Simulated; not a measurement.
# Rh3B2ErFe2F6, PBE: a self-consistent calculation at fixed positions

Program: an electronic-structure code (development build), plane waves with its own PAW datasets. The cell is a stack of two films. It was generated, and needn't be a real material.

## Input

Lengths are in Å, energies in eV and positions fractional. Keys for the starting density, mixing and convergence are left out.

```yaml
crystal:
  lattice:
    - [5.513737, 0.03275, -0.051042]
    - [-2.323881, 4.742219, -0.049419]
    - [-0.069552, -0.111332, 7.517597]
  atoms:
    - { symbol: Rh, position: [0.634576, 0.011242, 0.223163] }
    - { symbol: Rh, position: [0.618854, 0.523527, 0.239249] }
    - { symbol: B, position: [0.890978, 0.918534, 0.370827] }
    - { symbol: B, position: [0.326932, 0.11268, 0.098995] }
    - { symbol: Er, position: [0.115378, 0.520533, 0.226882] }
    - { symbol: Rh, position: [0.950907, 0.915551, 0.031273] }
    - { symbol: Fe, position: [0.095095, 0.296406, 0.841608] }
    - { symbol: Fe, position: [0.764895, 0.63925, 0.618896] }
    - { symbol: F, position: [0.771796, 0.36353, 0.49437] }
    - { symbol: F, position: [0.318824, 0.4309, 0.662978] }
    - { symbol: F, position: [0.865766, 0.505514, 0.79268] }
    - { symbol: F, position: [0.771177, 0.974184, 0.733424] }
    - { symbol: F, position: [0.203878, 0.881773, 0.558924] }
    - { symbol: F, position: [0.296981, 0.06954, 0.872643] }
kpoints:
  mp_grid: { grid: [4, 4, 3], shift: [0.5, 0.5, 0.5] }
magnetization:
  spin_polarized: false
scf:
  occupations: { method: fermi_dirac }
  lower_state_search: "off"
hamiltonian:
  pseudopotentials: { kind: paw }
  xc: pbe
basis:
  ecutwfc: 420
```

## Result

- Free energy: -45408.9136 eV per cell, -3243.4938 eV per atom (its zero depends on the PAW datasets)
- Energy extrapolated to zero smearing: -45408.4053 eV per cell
- Valence electrons: 153
- k-points at the start of the run: 24
- Spin: not polarised

Electrons near each atom are the smooth valence density's integral over a sphere (radii in Å: Rh 1.40, B 1.15, Er 1.40, Fe 1.40, F 0.96). The spheres may overlap, only waves up to 11 Å⁻¹ are summed, and the values aren't ionic charges.

| Atom | Electrons |
|---|---|
| Rh 1 | 16.53 |
| Rh 2 | 16.42 |
| B 3 | 2.58 |
| B 4 | 3.00 |
| Er 5 | 20.04 |
| Rh 6 | 16.55 |
| Fe 7 | 16.19 |
| Fe 8 | 16.84 |
| F 9 | 6.74 |
| F 10 | 6.70 |
| F 11 | 6.78 |
| F 12 | 6.68 |
| F 13 | 6.57 |
| F 14 | 6.70 |

Long-wave Fourier components of the smooth valence density, as its integral over the cell times exp(-iG·r), in electrons:

| h k l | d, Å | Re | Im |
|---|---|---|---|
| 0 0 1 | 7.514 | 8.65 | -8.84 |
| 1 0 0 | 4.964 | 23.9 | 17.1 |
| 0 1 0 | 4.754 | -14.4 | 2.87 |
| 1 -1 0 | 4.567 | 11.5 | 0.55 |
| 1 0 -1 | 4.199 | 7.64 | -26.6 |
| 1 0 1 | 4.087 | 20.1 | 1.83 |
| 0 1 -1 | 4.072 | 8.76 | -13.8 |
| 0 1 1 | 3.965 | 27.2 | -3.83 |
| 1 -1 1 | 3.905 | 15.6 | 30.9 |
| 1 -1 -1 | 3.900 | 1.51 | -7.42 |
| 0 0 2 | 3.757 | -35.7 | -18.0 |
| 1 0 -2 | 3.039 | -4.26 | -10.9 |
| 0 1 -2 | 2.991 | 1.81 | 0.49 |
| 1 0 2 | 2.954 | 21.4 | 2.19 |

This state isn't known to be the ground state.
